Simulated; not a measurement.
# Cu2F4, r2SCAN: a self-consistent calculation at fixed positions

Program: an electronic-structure code (development build), plane waves with its own PAW datasets. The cell is strained, with displaced atoms. It was generated, and needn't be a real material.

## Input

Lengths are in Å, energies in eV and positions fractional. Keys for the starting density, mixing and convergence are left out.

```yaml
crystal:
  lattice:
    - [3.44637, -0.015095, -0.014185]
    - [-0.020843, 4.679821, 0.047717]
    - [0.541228, 0.045488, 4.735093]
  atoms:
    - { symbol: Cu, position: [0.988369, 0.002034, 0.002876], spin: 1.0 }
    - { symbol: Cu, position: [0.474504, 0.52673, 0.509823], spin: 1.0 }
    - { symbol: F, position: [0.945907, 0.313284, 0.278482], spin: 0.0 }
    - { symbol: F, position: [0.553752, 0.800071, 0.191531], spin: 0.0 }
    - { symbol: F, position: [0.046731, 0.720183, 0.709073], spin: 0.0 }
    - { symbol: F, position: [0.476783, 0.212228, 0.787206], spin: 0.0 }
kpoints:
  mp_grid: { grid: [5, 4, 4], shift: [0.5, 0.5, 0.5] }
magnetization:
  spin_polarized: true
scf:
  occupations: { method: fermi_dirac }
hamiltonian:
  pseudopotentials: { kind: paw }
  xc: r2scan
basis:
  ecutwfc: 500
```

## Result

- Free energy: -16500.4427 eV per cell, -2750.0738 eV per atom (its zero depends on the PAW datasets)
- Energy extrapolated to zero smearing: -16500.4416 eV per cell
- Valence electrons: 66
- k-points at the start of the run: 40
- Spin: collinear
- Total spin moment of the cell: about 0.0 μB

Electrons near each atom are the smooth valence density's integral over a sphere (radii in Å: Cu 1.40, F 0.96). The spheres may overlap, only waves up to 11 Å⁻¹ are summed, and the values aren't ionic charges. The spin moments are the program's own, from other spheres that don't overlap.

| Atom | Electrons | Spin moment, μB |
|---|---|---|
| Cu 1 | 18.50 | 0.74 |
| Cu 2 | 18.43 | -0.74 |
| F 3 | 6.69 | 0.01 |
| F 4 | 6.74 | 0.01 |
| F 5 | 6.73 | 0.00 |
| F 6 | 6.71 | -0.02 |

Long-wave Fourier components of the smooth valence density, as its integral over the cell times exp(-iG·r), in electrons:

| h k l | d, Å | Re | Im |
|---|---|---|---|
| 0 0 1 | 4.737 | 1.05 | 0.85 |
| 0 1 0 | 4.679 | 0.04 | 2.75 |
| 1 0 0 | 3.425 | -0.03 | 0.04 |
| 0 1 1 | 3.363 | 31.0 | -2.88 |
| 0 1 -1 | 3.296 | 31.4 | -2.12 |
| 1 0 1 | 2.933 | 28.7 | 2.25 |
| 1 -1 0 | 2.779 | 20.6 | 4.93 |
| 1 1 0 | 2.749 | 22.7 | 1.40 |
| 1 0 -1 | 2.642 | 16.4 | 5.17 |
| 1 1 1 | 2.488 | -18.9 | 2.53 |
| 1 -1 1 | 2.481 | 18.4 | -1.01 |
| 0 0 2 | 2.368 | 9.37 | -3.76 |
| 0 2 0 | 2.340 | 9.27 | -2.29 |
| 1 -1 -1 | 2.320 | -14.2 | -2.97 |

This state isn't known to be the ground state.
